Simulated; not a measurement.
# Nb2I2F2, LC-ωPBE: a self-consistent calculation at fixed positions

Program: an electronic-structure code (development build), plane waves with its own PAW datasets. The cell is a known structure type with other elements put in, at an estimated volume. It was generated, and needn't be a real material.

## Input

Lengths are in Å, energies in eV and positions fractional. Keys for the starting density, mixing and convergence are left out.

```yaml
crystal:
  lattice:
    - [4.273129, 0.0, 0.0]
    - [0.0, 4.273129, 0.0]
    - [0.0, 0.0, 7.310412]
  atoms:
    - { symbol: Nb, position: [0.25, 0.25, 0.1704] }
    - { symbol: Nb, position: [0.75, 0.75, 0.8296] }
    - { symbol: I, position: [0.25, 0.25, 0.6522] }
    - { symbol: I, position: [0.75, 0.75, 0.3478] }
    - { symbol: F, position: [0.75, 0.25, 0.0] }
    - { symbol: F, position: [0.25, 0.75, 0.0] }
kpoints:
  mp_grid: { grid: [3, 3, 2], shift: [0, 0, 0] }
magnetization:
  spin_polarized: false
scf:
  occupations: { method: fermi_dirac, width: 0.022 }
hamiltonian:
  pseudopotentials: { kind: paw }
  xc: lc_wpbe
basis:
  ecutwfc: 420
```

## Result

The hybrid ran on the mesh above. Its free energy and density were then corrected to a 4×4×3 mesh, by adding the change that a PBE run showed between the two meshes.

- Free energy: -25736.5042 eV per cell, -4289.4174 eV per atom (its zero depends on the PAW datasets)
- Valence electrons: 74
- k-points at the start of the run: 6
- Spin: not polarised

Electrons near each atom are the smooth valence density's integral over a sphere (radii in Å: Nb 1.40, I 1.40, F 0.96). The spheres may overlap, only waves up to 11 Å⁻¹ are summed, and the values aren't ionic charges.

| Atom | Electrons |
|---|---|
| Nb 1 | 10.85 |
| Nb 2 | 10.85 |
| I 3 | 15.10 |
| I 4 | 15.10 |
| F 5 | 6.69 |
| F 6 | 6.69 |

Long-wave Fourier components of the smooth valence density, as its integral over the cell times exp(-iG·r), in electrons:

| h k l | d, Å | Re | Im |
|---|---|---|---|
| 0 0 1 | 7.310 | 6.57 | 0.00 |
| 0 1 1 | 3.689 | 5.12 | 0.00 |
| 0 1 -1 | 3.689 | -5.12 | 0.00 |
| 1 0 1 | 3.689 | 5.12 | 0.00 |
| 1 0 -1 | 3.689 | -5.12 | 0.00 |
| 0 0 2 | 3.655 | -4.62 | 0.00 |
| 1 1 0 | 3.022 | -23.2 | 0.00 |
| 1 -1 0 | 3.022 | 23.2 | 0.00 |
| 1 1 1 | 2.792 | 15.4 | 0.00 |
| 1 1 -1 | 2.792 | 15.4 | 0.00 |
| 1 -1 1 | 2.792 | -15.4 | 0.00 |
| 1 -1 -1 | 2.792 | -15.4 | 0.00 |
| 0 1 2 | 2.778 | -28.0 | 0.00 |
| 0 1 -2 | 2.778 | 28.0 | 0.00 |

This state isn't known to be the ground state.
